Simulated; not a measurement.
# Cr4Hg8Cu2Hf2, r2SCAN: a self-consistent calculation at fixed positions

Program: an electronic-structure code (development build), plane waves with its own PAW datasets. The cell is a stack of two films. It was generated, and needn't be a real material.

## Input

Lengths are in Å, energies in eV and positions fractional. Keys for the starting density, mixing and convergence are left out.

```yaml
crystal:
  lattice:
    - [4.05444, 0.040455, 0.000164]
    - [-0.045916, -4.641253, -0.005432]
    - [0.000648, 0.018897, 15.986358]
  atoms:
    - { symbol: Cr, position: [0.928885, 0.843601, 0.151166] }
    - { symbol: Cr, position: [0.911234, 0.850254, 0.346403] }
    - { symbol: Cr, position: [0.905271, 0.347456, 0.052759] }
    - { symbol: Cr, position: [0.950697, 0.350949, 0.247105] }
    - { symbol: Hg, position: [0.399061, 0.346155, 0.151009] }
    - { symbol: Hg, position: [0.379719, 0.32556, 0.333275] }
    - { symbol: Hg, position: [0.417567, 0.879183, 0.054781] }
    - { symbol: Hg, position: [0.42883, 0.854725, 0.236556] }
    - { symbol: Hg, position: [0.233649, 0.254945, 0.618341] }
    - { symbol: Hg, position: [0.760157, 0.768108, 0.904561] }
    - { symbol: Hg, position: [0.767772, 0.296264, 0.475586] }
    - { symbol: Hg, position: [0.245976, 0.810159, 0.760335] }
    - { symbol: Cu, position: [0.716846, 0.796162, 0.611442] }
    - { symbol: Cu, position: [0.22017, 0.269598, 0.897085] }
    - { symbol: Hf, position: [0.259409, 0.775034, 0.472601] }
    - { symbol: Hf, position: [0.734539, 0.277969, 0.753099] }
kpoints:
  mp_grid: { grid: [5, 4, 2], shift: [0.0, 0.5, 0.0] }
magnetization:
  spin_polarized: false
scf:
  occupations: { method: fermi_dirac }
  lower_state_search: "off"
hamiltonian:
  pseudopotentials: { kind: paw }
  xc: r2scan
basis:
  ecutwfc: 500
```

## Result

- Free energy: -168867.0932 eV per cell, -10554.1933 eV per atom (its zero depends on the PAW datasets)
- Energy extrapolated to zero smearing: -168866.8639 eV per cell
- Valence electrons: 306
- k-points at the start of the run: 20
- Spin: not polarised

Electrons near each atom are the smooth valence density's integral over a sphere (radii in Å: Cr 1.40, Hg 1.40, Cu 1.40, Hf 1.40). The spheres may overlap, only waves up to 11 Å⁻¹ are summed, and the values aren't ionic charges.

| Atom | Electrons |
|---|---|
| Cr 1 | 13.64 |
| Cr 2 | 13.34 |
| Cr 3 | 13.12 |
| Cr 4 | 13.83 |
| Hg 5 | 19.17 |
| Hg 6 | 19.04 |
| Hg 7 | 18.88 |
| Hg 8 | 19.16 |
| Hg 9 | 18.67 |
| Hg 10 | 18.57 |
| Hg 11 | 18.74 |
| Hg 12 | 18.67 |
| Cu 13 | 18.24 |
| Cu 14 | 18.19 |
| Hf 15 | 23.86 |
| Hf 16 | 23.66 |

Long-wave Fourier components of the smooth valence density, as its integral over the cell times exp(-iG·r), in electrons:

| h k l | d, Å | Re | Im |
|---|---|---|---|
| 0 0 1 | 15.986 | -5.20 | -14.3 |
| 0 0 2 | 7.993 | -16.6 | -9.54 |
| 0 0 3 | 5.329 | -19.0 | -4.18 |
| 0 1 0 | 4.641 | 9.85 | -4.50 |
| 0 1 -1 | 4.459 | -3.51 | -6.63 |
| 0 1 1 | 4.454 | 6.89 | -0.44 |
| 1 0 0 | 4.054 | -9.97 | -13.6 |
| 0 1 -2 | 4.017 | -0.60 | 22.1 |
| 0 1 2 | 4.009 | 1.70 | 10.0 |
| 0 0 4 | 3.997 | 1.84 | 2.92 |
| 1 0 1 | 3.929 | -17.9 | 8.40 |
| 1 0 -1 | 3.929 | 14.5 | -6.90 |
| 1 0 2 | 3.615 | 8.91 | 10.4 |
| 1 0 -2 | 3.615 | 1.63 | -12.0 |

This state isn't known to be the ground state.
